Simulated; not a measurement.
# EuCuGa3, a composed functional: a self-consistent calculation at fixed positions

Program: an electronic-structure code (development build), plane waves with its own PAW datasets. The cell is a known structure type with other elements put in, then strained and with its atoms displaced. It was generated, and needn't be a real material.

## Input

Lengths are in Å, energies in eV and positions fractional. Keys for the starting density, mixing and convergence are left out.

```yaml
crystal:
  lattice:
    - [-0.006099, 4.286044, 0.027375]
    - [4.432202, -0.006099, 0.002333]
    - [2.210206, 2.106588, -5.200944]
  atoms:
    - { symbol: Eu, position: [0.129879, 0.140009, 0.733546] }
    - { symbol: Cu, position: [0.52604, 0.515472, 0.965503] }
    - { symbol: Ga, position: [0.900316, 0.397468, 0.228447] }
    - { symbol: Ga, position: [0.377401, 0.871802, 0.230257] }
    - { symbol: Ga, position: [0.756118, 0.745937, 0.50468] }
kpoints:
  mp_grid: { grid: [5, 5, 4], shift: [0.0, 0.0, 0.0] }
magnetization:
  spin_polarized: false
scf:
  occupations: { method: fermi_dirac }
  lower_state_search: "off"
hamiltonian:
  pseudopotentials: { kind: paw }
  xc: { exchange: slater, correlation: pbe }
basis:
  ecutwfc: 420
```

## Result

- Free energy: -26030.7811 eV per cell, -5206.1562 eV per atom (its zero depends on the PAW datasets)
- Energy extrapolated to zero smearing: -26030.3291 eV per cell
- Valence electrons: 75
- k-points at the start of the run: 51
- Spin: not polarised

Electrons near each atom are the smooth valence density's integral over a sphere (radii in Å: Eu 1.40, Cu 1.40, Ga 1.40). The spheres may overlap, only waves up to 11 Å⁻¹ are summed, and the values aren't ionic charges.

| Atom | Electrons |
|---|---|
| Eu 1 | 14.62 |
| Cu 2 | 18.57 |
| Ga 3 | 12.01 |
| Ga 4 | 12.03 |
| Ga 5 | 12.16 |

Long-wave Fourier components of the smooth valence density, as its integral over the cell times exp(-iG·r), in electrons:

| h k l | d, Å | Re | Im |
|---|---|---|---|
| 0 0 1 | 5.215 | 7.08 | -4.80 |
| 0 1 0 | 4.081 | -9.96 | 4.06 |
| 0 1 1 | 4.078 | -6.78 | -2.67 |
| 1 0 0 | 3.982 | -6.51 | 3.25 |
| 1 0 1 | 3.946 | -10.1 | -3.27 |
| 1 -1 0 | 3.085 | 15.2 | -0.45 |
| 1 1 1 | 3.077 | 15.4 | -0.92 |
| 0 1 -1 | 2.737 | -21.2 | -9.98 |
| 0 1 2 | 2.734 | -18.7 | 8.80 |
| 1 0 -1 | 2.717 | -18.7 | -7.99 |
| 1 0 2 | 2.683 | -20.3 | 10.3 |
| 1 -1 -1 | 2.665 | 1.71 | -28.7 |
| 1 1 0 | 2.662 | 1.24 | -28.3 |
| 1 -1 1 | 2.646 | 1.94 | 27.9 |

This state isn't known to be the ground state.
